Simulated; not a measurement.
# Au4In6Rb, PBE: a self-consistent calculation at fixed positions

Program: an electronic-structure code (development build), plane waves with its own PAW datasets. The cell is strained, with displaced atoms. It was generated, and needn't be a real material.

## Input

Lengths are in Å, energies in eV and positions fractional. Keys for the starting density, mixing and convergence are left out.

```yaml
crystal:
  lattice:
    - [8.371153, -0.004314, -0.076208]
    - [-4.189312, 7.000389, -0.007956]
    - [-0.042314, -0.029531, 4.693762]
  atoms:
    - { symbol: Au, position: [0.312375, 0.642578, 0.978657] }
    - { symbol: Au, position: [0.828245, 0.230499, 0.505215] }
    - { symbol: Au, position: [0.433958, 0.196793, 0.542177] }
    - { symbol: Au, position: [0.801835, 0.592022, 0.527899] }
    - { symbol: In, position: [0.203906, 0.796555, 0.486707] }
    - { symbol: In, position: [0.603324, 0.804891, 0.448561] }
    - { symbol: In, position: [0.178253, 0.365175, 0.482775] }
    - { symbol: In, position: [0.528125, 0.459258, 0.016023] }
    - { symbol: In, position: [0.874106, 0.456489, 0.976456] }
    - { symbol: In, position: [0.535744, 0.046577, 0.976601] }
    - { symbol: Rb, position: [0.963964, 0.004353, 0.999175] }
kpoints:
  mp_grid: { grid: [3, 3, 4], shift: [0.0, 0.5, 0.5] }
magnetization:
  spin_polarized: false
scf:
  occupations: { method: fermi_dirac }
  lower_state_search: "off"
hamiltonian:
  pseudopotentials: { kind: paw }
  xc: pbe
basis:
  ecutwfc: 420
```

## Result

- Free energy: -89453.7516 eV per cell, -8132.1592 eV per atom (its zero depends on the PAW datasets)
- Energy extrapolated to zero smearing: -89453.6878 eV per cell
- Valence electrons: 163
- k-points at the start of the run: 18
- Spin: not polarised

Electrons near each atom are the smooth valence density's integral over a sphere (radii in Å: Au 1.40, In 1.40, Rb 1.40). The spheres may overlap, only waves up to 11 Å⁻¹ are summed, and the values aren't ionic charges.

| Atom | Electrons |
|---|---|
| Au 1 | 17.82 |
| Au 2 | 17.89 |
| Au 3 | 17.81 |
| Au 4 | 17.86 |
| In 5 | 11.38 |
| In 6 | 11.39 |
| In 7 | 11.46 |
| In 8 | 11.42 |
| In 9 | 11.52 |
| In 10 | 11.43 |
| Rb 11 | 7.49 |

Long-wave Fourier components of the smooth valence density, as its integral over the cell times exp(-iG·r), in electrons:

| h k l | d, Å | Re | Im |
|---|---|---|---|
| 1 -1 0 | 7.187 | -22.3 | -3.01 |
| 1 0 0 | 7.180 | -16.8 | 8.74 |
| 0 1 0 | 6.998 | -21.6 | -6.86 |
| 0 0 1 | 4.693 | -23.7 | 6.18 |
| 2 -1 0 | 4.185 | 7.75 | 5.50 |
| 1 -2 0 | 4.077 | -0.38 | 2.80 |
| 1 1 0 | 4.073 | 0.79 | -3.85 |
| 1 0 -1 | 3.969 | -9.40 | -9.34 |
| 1 -1 -1 | 3.946 | -9.54 | 16.4 |
| 0 1 -1 | 3.921 | -10.7 | 14.3 |
| 1 -1 1 | 3.913 | 6.12 | 7.74 |
| 1 0 1 | 3.889 | -10.3 | -11.0 |
| 0 1 1 | 3.875 | -1.95 | 11.0 |
| 2 -2 0 | 3.594 | -14.5 | -9.19 |

This state isn't known to be the ground state.
